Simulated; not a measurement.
# Pt2As2O10, a composed functional: a self-consistent calculation at fixed positions

Program: an electronic-structure code (development build), plane waves with its own PAW datasets. The cell is a slab in vacuum. It was generated, and needn't be a real material.

## Input

Lengths are in Å, energies in eV and positions fractional. Keys for the starting density, mixing and convergence are left out.

```yaml
crystal:
  lattice:
    - [7.502608, 0.0, 0.0]
    - [3.764191, 6.442806, 0.0]
    - [0.0, 0.0, 20.37897994]
  atoms:
    - { symbol: Pt, position: [0.492399, 0.653916, 0.43893656] }
    - { symbol: Pt, position: [0.995359, 0.940983, 0.53523404] }
    - { symbol: As, position: [0.757643, 0.412185, 0.58290356] }
    - { symbol: As, position: [0.274159, 0.413436, 0.4897372] }
    - { symbol: O, position: [0.256404, 0.872046, 0.48864048] }
    - { symbol: O, position: [0.751039, 0.97569, 0.58029409] }
    - { symbol: O, position: [0.582865, 0.888672, 0.41709644] }
    - { symbol: O, position: [0.082743, 0.610528, 0.51240402] }
    - { symbol: O, position: [0.857422, 0.003774, 0.44485579] }
    - { symbol: O, position: [0.350238, 0.229122, 0.53276345] }
    - { symbol: O, position: [0.712367, 0.51444, 0.51374881] }
    - { symbol: O, position: [0.222064, 0.341661, 0.42050115] }
    - { symbol: O, position: [0.948715, 0.215377, 0.54606419] }
    - { symbol: O, position: [0.447234, 0.429304, 0.44832162] }
kpoints:
  mp_grid: { grid: [3, 3, 1], shift: [0.5, 0.0, 0.0] }
magnetization:
  spin_polarized: false
scf:
  occupations: { method: cold, width: 0.014 }
hamiltonian:
  pseudopotentials: { kind: paw }
  xc:
    exchange: { pbe: { weight: 1.0, kappa: 1.081, mu: 0.2364 } }
    correlation: { pbe: 1.0 }
efield:
  axis: 3
  dipole_correction: true
  amplitude: -0.03
basis:
  ecutwfc: 420
```

## Result

- Free energy: -40515.9295 eV per cell, -2893.9950 eV per atom (its zero depends on the PAW datasets)
- Energy extrapolated to zero smearing: -40515.9294 eV per cell
- Valence electrons: 126
- k-points at the start of the run: 5
- Spin: not polarised

Electrons near each atom are the smooth valence density's integral over a sphere (radii in Å: Pt 1.40, As 1.40, O 0.95). The spheres may overlap, only waves up to 11 Å⁻¹ are summed, and the values aren't ionic charges.

| Atom | Electrons |
|---|---|
| Pt 1 | 16.94 |
| Pt 2 | 17.12 |
| As 3 | 15.93 |
| As 4 | 19.20 |
| O 5 | 5.52 |
| O 6 | 5.37 |
| O 7 | 5.19 |
| O 8 | 5.95 |
| O 9 | 5.26 |
| O 10 | 5.96 |
| O 11 | 5.88 |
| O 12 | 5.63 |
| O 13 | 5.87 |
| O 14 | 5.90 |

Long-wave Fourier components of the smooth valence density, as its integral over the cell times exp(-iG·r), in electrons:

| h k l | d, Å | Re | Im |
|---|---|---|---|
| 0 0 1 | 20.379 | -118 | 0.17 |
| 0 0 2 | 10.190 | 95.0 | -0.20 |
| 0 0 3 | 6.793 | -64.1 | 0.12 |
| 1 1 0 | 6.489 | 21.5 | 3.02 |
| 1 0 0 | 6.478 | -1.66 | -0.49 |
| 0 1 0 | 6.443 | -13.4 | -1.17 |
| 1 1 1 | 6.183 | -18.7 | 0.80 |
| 1 1 -1 | 6.183 | -22.2 | -8.96 |
| 1 0 1 | 6.174 | -10.5 | 15.8 |
| 1 0 -1 | 6.174 | 11.6 | -10.4 |
| 0 1 1 | 6.143 | 20.1 | 3.61 |
| 0 1 -1 | 6.143 | 5.07 | -1.88 |
| 1 1 2 | 5.473 | 14.7 | -1.19 |
| 1 1 -2 | 5.473 | 20.4 | 14.9 |

This state isn't known to be the ground state.
